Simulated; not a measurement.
# IIr2HoO4, r2SCAN: a self-consistent calculation at fixed positions

Program: an electronic-structure code (development build), plane waves with its own PAW datasets. The cell is a known structure type with other elements put in, then strained and with its atoms displaced. It was generated, and needn't be a real material.

## Input

Lengths are in Å, energies in eV and positions fractional. Keys for the starting density, mixing and convergence are left out.

```yaml
crystal:
  lattice:
    - [3.656904, -0.027277, 0.024463]
    - [-0.027277, 3.693719, 0.008235]
    - [0.059999, 0.020198, 8.89715]
  atoms:
    - { symbol: I, position: [0.014894, 0.984805, 0.505843] }
    - { symbol: Ir, position: [0.485896, 0.497696, 0.745559] }
    - { symbol: Ir, position: [0.489593, 0.527173, 0.250964] }
    - { symbol: Ho, position: [0.993653, 0.976228, 0.006296] }
    - { symbol: O, position: [0.51105, 0.999411, 0.85421] }
    - { symbol: O, position: [0.013451, 0.527466, 0.86043] }
    - { symbol: O, position: [0.510908, 0.98938, 0.147221] }
    - { symbol: O, position: [0.01605, 0.528313, 0.150177] }
kpoints:
  mp_grid: { grid: [5, 5, 2], shift: [0.5, 0.5, 0.5] }
magnetization:
  spin_polarized: false
scf:
  occupations: { method: fermi_dirac, width: 0.0137 }
  lower_state_search: standard
hamiltonian:
  pseudopotentials: { kind: paw }
  xc: r2scan
basis:
  ecutwfc: 500
```

## Result

- Free energy: -45023.5910 eV per cell, -5627.9489 eV per atom (its zero depends on the PAW datasets)
- Energy extrapolated to zero smearing: -45023.5821 eV per cell
- Valence electrons: 96
- k-points at the start of the run: 25
- Spin: not polarised

Electrons near each atom are the smooth valence density's integral over a sphere (radii in Å: I 1.40, Ir 1.40, Ho 1.40, O 0.95). The spheres may overlap, only waves up to 11 Å⁻¹ are summed, and the values aren't ionic charges.

| Atom | Electrons |
|---|---|
| I 1 | 15.03 |
| Ir 2 | 15.80 |
| Ir 3 | 16.01 |
| Ho 4 | 19.34 |
| O 5 | 5.71 |
| O 6 | 5.73 |
| O 7 | 5.78 |
| O 8 | 5.79 |

Long-wave Fourier components of the smooth valence density, as its integral over the cell times exp(-iG·r), in electrons:

| h k l | d, Å | Re | Im |
|---|---|---|---|
| 0 0 1 | 8.896 | 17.4 | -0.46 |
| 0 0 2 | 4.448 | -1.63 | -2.63 |
| 0 1 0 | 3.693 | 3.91 | 7.31 |
| 1 0 0 | 3.656 | 3.81 | -2.53 |
| 0 1 1 | 3.417 | 6.17 | 2.17 |
| 0 1 -1 | 3.405 | 1.40 | 2.43 |
| 1 0 1 | 3.398 | 4.25 | 1.24 |
| 1 0 -1 | 3.366 | 3.76 | 1.83 |
| 0 0 3 | 2.966 | -12.0 | 0.44 |
| 0 1 2 | 2.848 | 41.2 | -0.49 |
| 1 0 2 | 2.844 | 41.2 | -0.09 |
| 0 1 -2 | 2.835 | 40.2 | 2.34 |
| 1 0 -2 | 2.806 | 40.9 | 2.25 |
| 1 -1 0 | 2.618 | 21.8 | -0.10 |

This state isn't known to be the ground state.
